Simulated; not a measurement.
# Br7PdGa2, PBE with spin-orbit coupling: a self-consistent calculation at fixed positions

Program: an electronic-structure code (development build), plane waves with its own PAW datasets. The cell is a crystal's, with a point defect. It was generated, and needn't be a real material.

## Input

Lengths are in Å, energies in eV and positions fractional. Keys for the starting density, mixing and convergence are left out.

```yaml
crystal:
  lattice:
    - [6.428133, 4.006362, -0.060405]
    - [6.319332, -3.835671, -0.056304]
    - [0.632017, 0.011228, -6.988006]
  atoms:
    - { symbol: Br, position: [0.328099, 0.900901, 0.858033] }
    - { symbol: Br, position: [0.10171, 0.676982, 0.157537] }
    - { symbol: Br, position: [0.681083, 0.095283, 0.150806] }
    - { symbol: Br, position: [0.890506, 0.323337, 0.852825] }
    - { symbol: Br, position: [0.392248, 0.391227, 0.706817] }
    - { symbol: Br, position: [0.608983, 0.605411, 0.311577] }
    - { symbol: Pd, position: [0.013962, 0.005796, 0.999566] }
    - { symbol: Br, position: [0.170502, 0.164475, 0.358665] }
    - { symbol: Ga, position: [0.212419, 0.210359, 0.66737] }
    - { symbol: Ga, position: [0.793613, 0.794168, 0.339494] }
kpoints:
  mp_grid: { grid: [3, 3, 3], shift: [0.0, 0.5, 0.5] }
magnetization:
  noncollinear: true
  spin_orbit: true
scf:
  occupations: { method: methfessel_paxton, width: 0.0213 }
hamiltonian:
  pseudopotentials: { kind: paw_fr }
  xc: pbe
basis:
  ecutwfc: 420
```

## Result

- Free energy: -34030.5863 eV per cell, -3403.0586 eV per atom (its zero depends on the PAW datasets)
- Energy extrapolated to zero smearing: -34030.5863 eV per cell
- Valence electrons: 93
- k-points at the start of the run: 14
- Spin: spinor wavefunctions, with every site's spin moment under 0.01 μB

Electrons near each atom are the smooth valence density's integral over a sphere (radii in Å: Br 1.40, Pd 1.40, Ga 1.40). The spheres may overlap, only waves up to 11 Å⁻¹ are summed, and the values aren't ionic charges.

| Atom | Electrons |
|---|---|
| Br 1 | 6.21 |
| Br 2 | 6.15 |
| Br 3 | 6.14 |
| Br 4 | 6.21 |
| Br 5 | 6.06 |
| Br 6 | 6.04 |
| Pd 7 | 17.58 |
| Br 8 | 6.10 |
| Ga 9 | 12.18 |
| Ga 10 | 12.01 |

Long-wave Fourier components of the smooth valence density, as its integral over the cell times exp(-iG·r), in electrons:

| h k l | d, Å | Re | Im |
|---|---|---|---|
| 0 0 1 | 6.982 | 10.5 | -4.61 |
| 1 0 0 | 6.751 | 19.8 | -6.29 |
| 0 1 0 | 6.589 | 20.5 | -5.67 |
| 1 1 0 | 6.341 | -0.60 | -6.24 |
| 1 0 1 | 4.988 | 38.1 | -1.72 |
| 1 1 1 | 4.944 | 39.8 | 2.04 |
| 0 1 1 | 4.919 | 39.0 | -0.86 |
| 1 0 -1 | 4.729 | -7.76 | 3.48 |
| 0 1 -1 | 4.675 | -7.95 | 3.65 |
| 1 1 -1 | 4.478 | 14.7 | -1.03 |
| 1 -1 0 | 3.920 | 31.8 | -0.98 |
| 2 1 0 | 3.764 | -2.54 | -1.35 |
| 1 2 0 | 3.679 | -3.30 | -1.62 |
| 0 0 2 | 3.491 | -6.91 | 5.09 |

A later search on this cell and these settings reached a state 14 meV per atom lower, so the state above isn't the ground state.
